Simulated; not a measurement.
# Fe3Gd, PBE +U: a self-consistent calculation at fixed positions

Program: an electronic-structure code (development build), plane waves with its own PAW datasets. The cell is a known structure type with other elements put in, at an estimated volume. It was generated, and needn't be a real material.

## Input

Lengths are in Å, energies in eV and positions fractional. Keys for the starting density, mixing and convergence are left out.

```yaml
crystal:
  lattice:
    - [3.981685, 0.0, 0.0]
    - [0.0, 3.981685, 0.0]
    - [0.0, 0.0, 3.981685]
  atoms:
    - { symbol: Fe, position: [0.0, 0.5, 0.5], spin: 4.0 }
    - { symbol: Fe, position: [0.5, 0.0, 0.5], spin: 4.0 }
    - { symbol: Fe, position: [0.5, 0.5, 0.0], spin: 4.0 }
    - { symbol: Gd, position: [0.0, 0.0, 0.0], spin: 7.0 }
kpoints:
  mp_grid: { grid: [5, 5, 5], shift: [0.0, 0.0, 0.0] }
magnetization:
  spin_polarized: true
scf:
  occupations: { method: fermi_dirac, width: 0.0234 }
hamiltonian:
  pseudopotentials: { kind: paw }
  xc: pbe
  hubbard:
    sites:
      - { species: Fe, l: d, u_eff: 4.72 }
      - { species: Gd, l: f, u_eff: 3.42 }
    projectors: all-electron-ortho-atomic
basis:
  ecutwfc: 420
```

## Result

- Free energy: -22764.6628 eV per cell, -5691.1657 eV per atom (its zero depends on the PAW datasets)
- Energy extrapolated to zero smearing: -22764.6605 eV per cell
- Valence electrons: 66
- k-points at the start of the run: 63 (the crystal's symmetry wasn't imposed)
- Spin: collinear
- Total spin moment of the cell: about 0.1 μB

Electrons near each atom are the smooth valence density's integral over a sphere (radii in Å: Fe 1.40, Gd 1.40). The spheres may overlap, only waves up to 11 Å⁻¹ are summed, and the values aren't ionic charges. The spin moments are the program's own, from other spheres that don't overlap.

| Atom | Electrons | Spin moment, μB |
|---|---|---|
| Fe 1 | 15.52 | -2.60 |
| Fe 2 | 15.52 | -2.60 |
| Fe 3 | 15.52 | -2.60 |
| Gd 4 | 16.10 | 7.37 |

Long-wave Fourier components of the smooth valence density, as the integral over the cell of the density times exp(-iG·r), in electrons:

| h k l | d, Å | Re | Im |
|---|---|---|---|
| 0 0 1 | 3.982 | -0.20 | 0.00 |
| 0 1 0 | 3.982 | -0.20 | 0.00 |
| 1 0 0 | 3.982 | -0.20 | 0.00 |
| 0 1 1 | 2.816 | -1.22 | 0.00 |
| 0 1 -1 | 2.816 | -1.21 | 0.00 |
| 1 0 1 | 2.816 | -1.21 | 0.00 |
| 1 0 -1 | 2.816 | -1.22 | 0.00 |
| 1 1 0 | 2.816 | -1.21 | 0.00 |
| 1 -1 0 | 2.816 | -1.22 | 0.00 |
| 1 1 1 | 2.299 | 36.4 | 0.00 |
| 1 1 -1 | 2.299 | 36.4 | 0.00 |
| 1 -1 1 | 2.299 | 36.4 | 0.00 |
| 1 -1 -1 | 2.299 | 36.4 | 0.00 |
| 0 0 2 | 1.991 | 31.5 | 0.00 |

A later search on this cell and these settings reached a state 1.7 meV per atom lower, so the state above isn't the ground state.
